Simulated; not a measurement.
# OIEu3, PBE: a self-consistent calculation at fixed positions

Program: an electronic-structure code (development build), plane waves with its own PAW datasets. The cell is a known structure type with other elements put in, then strained and with its atoms displaced. It was generated, and needn't be a real material.

## Input

Lengths are in Å, energies in eV and positions fractional. Keys for the starting density, mixing and convergence are left out.

```yaml
crystal:
  lattice:
    - [4.998613, -0.119013, 0.012857]
    - [-0.119013, 5.022873, -0.009669]
    - [0.012857, -0.009669, 5.078996]
  atoms:
    - { symbol: O, position: [0.013414, 0.997148, 0.020568] }
    - { symbol: I, position: [0.483342, 0.492108, 0.507716] }
    - { symbol: Eu, position: [0.509217, 0.022967, 0.003662] }
    - { symbol: Eu, position: [0.969971, 0.50219, 0.983918] }
    - { symbol: Eu, position: [0.024096, 0.013157, 0.512708] }
kpoints:
  mp_grid: { grid: [4, 4, 4], shift: [0.5, 0.0, 0.5] }
magnetization:
  spin_polarized: false
scf:
  occupations: { method: fermi_dirac, width: 0.0119 }
  lower_state_search: "off"
hamiltonian:
  pseudopotentials: { kind: paw }
  xc: pbe
basis:
  ecutwfc: 420
```

## Result

- Free energy: -34362.4937 eV per cell, -6872.4987 eV per atom (its zero depends on the PAW datasets)
- Energy extrapolated to zero smearing: -34362.4810 eV per cell
- Valence electrons: 74
- k-points at the start of the run: 32
- Spin: not polarised

Electrons near each atom are the smooth valence density's integral over a sphere (radii in Å: O 0.95, I 1.40, Eu 1.40). The spheres may overlap, only waves up to 11 Å⁻¹ are summed, and the values aren't ionic charges.

| Atom | Electrons |
|---|---|
| O 1 | 5.60 |
| I 2 | 15.04 |
| Eu 3 | 14.86 |
| Eu 4 | 14.86 |
| Eu 5 | 14.85 |

Long-wave Fourier components of the smooth valence density, as its integral over the cell times exp(-iG·r), in electrons:

| h k l | d, Å | Re | Im |
|---|---|---|---|
| 0 0 1 | 5.079 | 5.10 | 2.13 |
| 0 1 0 | 5.019 | 4.97 | -3.48 |
| 1 0 0 | 4.994 | 4.80 | -0.61 |
| 1 -1 0 | 3.627 | 5.53 | -3.87 |
| 0 1 -1 | 3.576 | 5.22 | 1.80 |
| 1 0 1 | 3.570 | 5.06 | 6.27 |
| 0 1 1 | 3.563 | 5.34 | -1.56 |
| 1 0 -1 | 3.552 | 5.19 | 4.13 |
| 1 1 0 | 3.459 | 5.27 | -0.84 |
| 1 -1 1 | 2.961 | -33.7 | -3.14 |
| 1 -1 -1 | 2.943 | -33.8 | -3.00 |
| 1 1 1 | 2.860 | -32.0 | 0.55 |
| 1 1 -1 | 2.858 | -32.5 | 0.73 |
| 0 0 2 | 2.539 | 36.7 | -1.86 |

This state isn't known to be the ground state.
